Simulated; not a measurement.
# Zr3Ga3Ni6, r2SCAN: a self-consistent calculation at fixed positions

Program: an electronic-structure code (development build), plane waves with its own PAW datasets. The cell is a slab in vacuum. It was generated, and needn't be a real material.

## Input

Lengths are in Å, energies in eV and positions fractional. Keys for the starting density, mixing and convergence are left out.

```yaml
crystal:
  lattice:
    - [6.058034, 0.0, 0.0]
    - [0.000146, 4.283779, 0.0]
    - [0.0, 0.0, 21.56050992]
  atoms:
    - { symbol: Zr, position: [0.753554, 0.255824, 0.40219049] }
    - { symbol: Zr, position: [0.253862, 0.771322, 0.50366976] }
    - { symbol: Zr, position: [0.780322, 0.32834, 0.60576072] }
    - { symbol: Ga, position: [0.237444, 0.26776, 0.39964686] }
    - { symbol: Ga, position: [0.75451, 0.769107, 0.49596005] }
    - { symbol: Ga, position: [0.259994, 0.301417, 0.59649648] }
    - { symbol: Ni, position: [0.51454, 0.747065, 0.39423929] }
    - { symbol: Ni, position: [0.980923, 0.260269, 0.5036647] }
    - { symbol: Ni, position: [0.519926, 0.789843, 0.60371308] }
    - { symbol: Ni, position: [0.001054, 0.779617, 0.40179427] }
    - { symbol: Ni, position: [0.49335, 0.315817, 0.50323883] }
    - { symbol: Ni, position: [0.004013, 0.799405, 0.60303777] }
kpoints:
  mp_grid: { grid: [3, 4, 1], shift: [0.0, 0.0, 0.0] }
magnetization:
  spin_polarized: false
scf:
  occupations: { method: fermi_dirac, width: 0.0538 }
  lower_state_search: "off"
hamiltonian:
  pseudopotentials: { kind: paw }
  xc: r2scan
efield:
  axis: 3
  dipole_correction: true
  amplitude: 0.01
basis:
  ecutwfc: 500
```

## Result

- Free energy: -59027.4192 eV per cell, -4918.9516 eV per atom (its zero depends on the PAW datasets)
- Energy extrapolated to zero smearing: -59027.3610 eV per cell
- Valence electrons: 183
- k-points at the start of the run: 7
- Spin: not polarised

Electrons near each atom are the smooth valence density's integral over a sphere (radii in Å: Zr 1.40, Ga 1.40, Ni 1.38). The spheres may overlap, only waves up to 11 Å⁻¹ are summed, and the values aren't ionic charges.

| Atom | Electrons |
|---|---|
| Zr 1 | 10.11 |
| Zr 2 | 10.17 |
| Zr 3 | 10.09 |
| Ga 4 | 12.06 |
| Ga 5 | 12.32 |
| Ga 6 | 12.22 |
| Ni 7 | 17.56 |
| Ni 8 | 17.92 |
| Ni 9 | 17.56 |
| Ni 10 | 17.71 |
| Ni 11 | 17.89 |
| Ni 12 | 17.70 |

Long-wave Fourier components of the smooth valence density, as the integral over the cell of the density times exp(-iG·r), in electrons:

| h k l | d, Å | Re | Im |
|---|---|---|---|
| 0 0 1 | 21.561 | -158 | 1.19 |
| 0 0 2 | 10.780 | 93.0 | -1.74 |
| 0 0 3 | 7.187 | -18.4 | 1.52 |
| 1 0 0 | 6.058 | 2.45 | 2.14 |
| 1 0 1 | 5.832 | -2.54 | -1.41 |
| 1 0 -1 | 5.832 | -2.31 | -2.75 |
| 0 0 4 | 5.390 | -35.3 | -0.99 |
| 1 0 2 | 5.281 | 1.72 | 1.70 |
| 1 0 -2 | 5.281 | 2.64 | 2.67 |
| 1 0 3 | 4.632 | 0.48 | -3.75 |
| 1 0 -3 | 4.632 | -3.29 | -2.27 |
| 0 0 5 | 4.312 | 49.9 | 0.83 |
| 0 1 0 | 4.284 | -2.37 | 13.9 |
| 0 1 1 | 4.202 | 3.21 | -8.20 |

This state isn't known to be the ground state. Spin polarisation was switched off, and a magnetic state may lie much lower.
